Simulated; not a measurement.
# HgSb2O6, PBE: a self-consistent calculation at fixed positions

Program: an electronic-structure code (development build), plane waves with its own PAW datasets. The cell is a known structure type with other elements put in, at an estimated volume. It was generated, and needn't be a real material.

## Input

Lengths are in Å, energies in eV and positions fractional. Keys for the starting density, mixing and convergence are left out.

```yaml
crystal:
  lattice:
    - [5.086452, 0.0, 0.0]
    - [-2.543226, 4.405, 0.0]
    - [0.0, 0.0, 5.228132]
  atoms:
    - { symbol: Hg, position: [0.0, 0.0, 0.0] }
    - { symbol: Sb, position: [0.3333, 0.6667, 0.5] }
    - { symbol: Sb, position: [0.6667, 0.3333, 0.5] }
    - { symbol: O, position: [0.38, 0.0, 0.2955] }
    - { symbol: O, position: [0.0, 0.38, 0.2955] }
    - { symbol: O, position: [0.62, 0.62, 0.2955] }
    - { symbol: O, position: [0.0, 0.62, 0.7045] }
    - { symbol: O, position: [0.62, 0.0, 0.7045] }
    - { symbol: O, position: [0.38, 0.38, 0.7045] }
kpoints:
  mp_grid: { grid: [4, 4, 4], shift: [0.0, 0.0, 0.5] }
magnetization:
  spin_polarized: false
scf:
  occupations: { method: gaussian, width: 0.2108 }
  lower_state_search: "off"
hamiltonian:
  pseudopotentials: { kind: paw }
  xc: pbe
basis:
  ecutwfc: 420
```

## Result

- Free energy: -30180.5701 eV per cell, -3353.3967 eV per atom (its zero depends on the PAW datasets)
- Energy extrapolated to zero smearing: -30180.5701 eV per cell
- Valence electrons: 86
- k-points at the start of the run: 20
- Spin: not polarised

Electrons near each atom are the smooth valence density's integral over a sphere (radii in Å: Hg 1.40, Sb 1.40, O 0.95). The spheres may overlap, only waves up to 11 Å⁻¹ are summed, and the values aren't ionic charges.

| Atom | Electrons |
|---|---|
| Hg 1 | 18.24 |
| Sb 2 | 14.65 |
| Sb 3 | 14.65 |
| O 4 | 5.84 |
| O 5 | 5.84 |
| O 6 | 5.84 |
| O 7 | 5.84 |
| O 8 | 5.84 |
| O 9 | 5.84 |

Long-wave Fourier components of the smooth valence density, as its integral over the cell times exp(-iG·r), in electrons:

| h k l | d, Å | Re | Im |
|---|---|---|---|
| 0 0 1 | 5.228 | -16.5 | 0.00 |
| 1 0 0 | 4.405 | -0.25 | 0.00 |
| 0 1 0 | 4.405 | -0.25 | 0.00 |
| 1 -1 0 | 4.405 | -0.26 | 0.00 |
| 0 1 1 | 3.369 | 24.2 | 0.00 |
| 0 1 -1 | 3.369 | 24.2 | 0.00 |
| 1 0 1 | 3.369 | 24.2 | 0.00 |
| 1 0 -1 | 3.369 | 24.2 | 0.00 |
| 1 -1 1 | 3.369 | 24.3 | 0.00 |
| 1 -1 -1 | 3.369 | 24.3 | 0.00 |
| 0 0 2 | 2.614 | 6.27 | 0.00 |
| 1 1 0 | 2.543 | 14.8 | 0.00 |
| 1 -2 0 | 2.543 | 14.8 | 0.00 |
| 2 -1 0 | 2.543 | 14.8 | 0.00 |

This state isn't known to be the ground state.
